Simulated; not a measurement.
# Zn2C2O6, a composed functional +U: a self-consistent calculation at fixed positions

Program: an electronic-structure code (development build), plane waves with its own PAW datasets. The cell matches entry 9000099 of the Crystallography Open Database, at 0.986 times its volume per atom.

## Input

Lengths are in Å, energies in eV and positions fractional. Keys for the starting density, mixing and convergence are left out.

```yaml
crystal:
  lattice:
    - [4.630149, 0.0, 0.0]
    - [-2.315075, 4.009834, 0.0]
    - [-2.315075, 1.336611, 4.983948]
  atoms:
    - { symbol: Zn, position: [0.0, 0.0, 0.0] }
    - { symbol: Zn, position: [0.5, 0.5, 0.5] }
    - { symbol: C, position: [0.25, 0.75, 0.75] }
    - { symbol: C, position: [0.75, 0.25, 0.25] }
    - { symbol: O, position: [0.5264, 0.75, 0.75] }
    - { symbol: O, position: [0.25, 0.0264, 0.75] }
    - { symbol: O, position: [0.9736, 0.4736, 0.75] }
    - { symbol: O, position: [0.4736, 0.25, 0.25] }
    - { symbol: O, position: [0.75, 0.9736, 0.25] }
    - { symbol: O, position: [0.0264, 0.5264, 0.25] }
kpoints:
  mp_grid: { grid: [5, 5, 4], shift: [0.5, 0.5, 0.0] }
magnetization:
  spin_polarized: false
scf:
  occupations: { method: gaussian, width: 0.2716 }
  lower_state_search: "off"
hamiltonian:
  pseudopotentials: { kind: paw }
  xc: { exchange: r2scan, correlation: pbesol }
  hubbard:
    projectors: all-electron-ortho-atomic
    sites: [{ species: Zn, l: d, u_eff: 8.08 }]
basis:
  ecutwfc: 500
```

## Result

- Free energy: -10585.9727 eV per cell, -1058.5973 eV per atom (its zero depends on the PAW datasets)
- Energy extrapolated to zero smearing: -10585.9727 eV per cell
- Valence electrons: 68
- k-points at the start of the run: 33
- Spin: not polarised

Electrons near each atom are the smooth valence density's integral over a sphere (radii in Å: Zn 1.40, C 1.06, O 0.95). The spheres may overlap, only waves up to 11 Å⁻¹ are summed, and the values aren't ionic charges.

| Atom | Electrons |
|---|---|
| Zn 1 | 11.36 |
| Zn 2 | 11.36 |
| C 3 | 6.01 |
| C 4 | 6.01 |
| O 5 | 6.06 |
| O 6 | 6.06 |
| O 7 | 6.06 |
| O 8 | 6.06 |
| O 9 | 6.06 |
| O 10 | 6.06 |

Eigenvalues of the Hubbard occupation matrices (for one spin):

- Zn 1 3d: 1.00 1.00 1.00 1.00 1.00
- Zn 2 3d: 1.00 1.00 1.00 1.00 1.00

Long-wave Fourier components of the smooth valence density, as its integral over the cell times exp(-iG·r), in electrons:

| h k l | d, Å | Re | Im |
|---|---|---|---|
| 1 0 -1 | 3.534 | 6.95 | 0.00 |
| 0 1 1 | 3.534 | 6.95 | 0.00 |
| 1 -1 0 | 3.534 | 6.95 | 0.00 |
| 0 1 -1 | 2.734 | 25.1 | 0.00 |
| 1 0 1 | 2.734 | 25.1 | 0.00 |
| 1 -1 -2 | 2.734 | 25.1 | 0.00 |
| 0 0 2 | 2.492 | -11.5 | 0.00 |
| 1 1 0 | 2.315 | 7.89 | 0.00 |
| 1 -2 -1 | 2.315 | 7.89 | 0.00 |
| 2 -1 -1 | 2.315 | 7.89 | 0.00 |
| 1 1 1 | 2.100 | 15.0 | 0.00 |
| 1 1 -1 | 2.100 | -15.0 | 0.00 |
| 2 -1 -2 | 2.100 | 15.0 | 0.00 |
| 1 -2 0 | 2.100 | 15.0 | 0.00 |

This state isn't known to be the ground state.
